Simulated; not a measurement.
# Sr2Ni2O4, PBE +U: a self-consistent calculation at fixed positions

Program: an electronic-structure code (development build), plane waves with its own PAW datasets. The cell is strained, with displaced atoms. It was generated, and needn't be a real material.

## Input

Lengths are in Å, energies in eV and positions fractional. Keys for the starting density, mixing and convergence are left out.

```yaml
crystal:
  lattice:
    - [3.556937, -0.013655, -0.005384]
    - [1.809665, -8.291039, -0.031112]
    - [0.005886, -0.013601, -3.828129]
  atoms:
    - { symbol: Sr, position: [0.331655, 0.324689, 0.764366], spin: 0.0 }
    - { symbol: Sr, position: [0.694526, 0.669234, 0.279906], spin: 0.0 }
    - { symbol: Ni, position: [0.075616, 0.878105, 0.697922], spin: 2.0 }
    - { symbol: Ni, position: [0.983382, 0.122732, 0.253891], spin: -2.0 }
    - { symbol: O, position: [0.923962, 0.107708, 0.770265], spin: 0.0 }
    - { symbol: O, position: [0.032619, 0.893139, 0.21072], spin: 0.0 }
    - { symbol: O, position: [0.156377, 0.661422, 0.745716], spin: 0.0 }
    - { symbol: O, position: [0.825967, 0.35243, 0.205416], spin: 0.0 }
kpoints:
  mp_grid: { grid: [5, 2, 5], shift: [0.0, 0.5, 0.0] }
magnetization:
  spin_polarized: true
scf:
  occupations: { method: methfessel_paxton, width: 0.0124 }
hamiltonian:
  pseudopotentials: { kind: paw }
  xc: pbe
  hubbard:
    projectors: all-electron-ortho-atomic
    sites: [{ species: Ni, l: d, u: 1.84, j: 0.47 }]
basis:
  ecutwfc: 420
```

## Result

- Free energy: -21040.0256 eV per cell, -2630.0032 eV per atom (its zero depends on the PAW datasets)
- Energy extrapolated to zero smearing: -21040.0256 eV per cell
- Valence electrons: 80
- k-points at the start of the run: 25
- Spin: collinear
- Total spin moment of the cell: about 0.0 μB

Electrons near each atom are the smooth valence density's integral over a sphere (radii in Å: Sr 1.40, Ni 1.38, O 0.95). The spheres may overlap, only waves up to 11 Å⁻¹ are summed, and the values aren't ionic charges. The spin moments are the program's own, from other spheres that don't overlap.

| Atom | Electrons | Spin moment, μB |
|---|---|---|
| Sr 1 | 8.16 | 0.00 |
| Sr 2 | 8.14 | 0.00 |
| Ni 3 | 18.43 | 0.00 |
| Ni 4 | 18.20 | 0.00 |
| O 5 | 5.70 | 0.01 |
| O 6 | 5.69 | -0.02 |
| O 7 | 5.68 | -0.01 |
| O 8 | 5.65 | 0.01 |

Long-wave Fourier components of the smooth valence density, as its integral over the cell times exp(-iG·r), in electrons:

| h k l | d, Å | Re | Im |
|---|---|---|---|
| 0 1 0 | 8.284 | 19.0 | 0.04 |
| 0 2 0 | 4.142 | -7.67 | 0.05 |
| 0 0 1 | 3.828 | -2.57 | -0.40 |
| 0 1 1 | 3.484 | -14.6 | -5.21 |
| 1 1 0 | 3.483 | 31.6 | -3.07 |
| 1 0 0 | 3.472 | 36.4 | -3.14 |
| 0 1 -1 | 3.466 | 9.27 | -5.12 |
| 1 2 0 | 3.001 | 13.3 | -1.11 |
| 1 -1 0 | 2.980 | 17.7 | -3.54 |
| 0 2 1 | 2.821 | -16.4 | -2.14 |
| 0 2 -1 | 2.802 | 16.5 | -0.18 |
| 0 3 0 | 2.761 | -4.43 | -0.43 |
| 1 1 1 | 2.582 | -23.8 | 1.35 |
| 1 0 1 | 2.574 | 15.8 | -0.33 |

This state isn't known to be the ground state.
